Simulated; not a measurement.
# Hg4Tb2, r2SCAN: a self-consistent calculation at fixed positions

Program: an electronic-structure code (development build), plane waves with its own PAW datasets. The cell is a known structure type with other elements put in, at an estimated volume. It was generated, and needn't be a real material.

## Input

Lengths are in Å, energies in eV and positions fractional. Keys for the starting density, mixing and convergence are left out.

```yaml
crystal:
  lattice:
    - [0.0, 4.24528958, 4.24528958]
    - [4.24528958, 0.0, 4.24528958]
    - [4.24528958, 4.24528958, 0.0]
  atoms:
    - { symbol: Hg, position: [0.625, 0.625, 0.625] }
    - { symbol: Hg, position: [0.125, 0.625, 0.625] }
    - { symbol: Hg, position: [0.625, 0.625, 0.125] }
    - { symbol: Hg, position: [0.625, 0.125, 0.625] }
    - { symbol: Tb, position: [0.0, 0.0, 0.0] }
    - { symbol: Tb, position: [0.25, 0.25, 0.25] }
kpoints:
  mp_grid: { grid: [4, 4, 4], shift: [0.0, 0.0, 0.0] }
magnetization:
  spin_polarized: false
scf:
  occupations: { method: gaussian, width: 0.0539 }
  lower_state_search: standard
hamiltonian:
  pseudopotentials: { kind: paw }
  xc: r2scan
basis:
  ecutwfc: 500
```

## Result

- Free energy: -75215.8286 eV per cell, -12535.9714 eV per atom (its zero depends on the PAW datasets)
- Energy extrapolated to zero smearing: -75215.8156 eV per cell
- Valence electrons: 118
- k-points at the start of the run: 36 (the crystal's symmetry wasn't imposed)
- Spin: not polarised

Electrons near each atom are the smooth valence density's integral over a sphere (radii in Å: Hg 1.40, Tb 1.40). The spheres may overlap, only waves up to 11 Å⁻¹ are summed, and the values aren't ionic charges.

| Atom | Electrons |
|---|---|
| Hg 1 | 18.64 |
| Hg 2 | 18.64 |
| Hg 3 | 18.64 |
| Hg 4 | 18.64 |
| Tb 5 | 16.71 |
| Tb 6 | 16.71 |

Long-wave Fourier components of the smooth valence density, as its integral over the cell times exp(-iG·r), in electrons:

| h k l | d, Å | Re | Im |
|---|---|---|---|
| 0 0 1 | 4.902 | -8.24 | 8.24 |
| 0 1 0 | 4.902 | -8.24 | 8.24 |
| 1 0 0 | 4.902 | -8.24 | 8.24 |
| 1 1 1 | 4.902 | -8.24 | -8.24 |
| 1 2 1 | 3.002 | 23.0 | 0.00 |
| 2 1 1 | 3.002 | 23.0 | 0.00 |
| 0 1 -1 | 3.002 | 23.0 | 0.00 |
| 1 0 -1 | 3.002 | 23.0 | 0.00 |
| 1 1 2 | 3.002 | 23.0 | 0.00 |
| 1 -1 0 | 3.002 | 23.0 | 0.00 |
| 0 1 2 | 2.560 | 25.4 | 25.4 |
| 0 2 1 | 2.560 | 25.4 | 25.4 |
| 1 0 2 | 2.560 | 25.4 | 25.4 |
| 1 1 -1 | 2.560 | 25.4 | -25.4 |

This state isn't known to be the ground state.
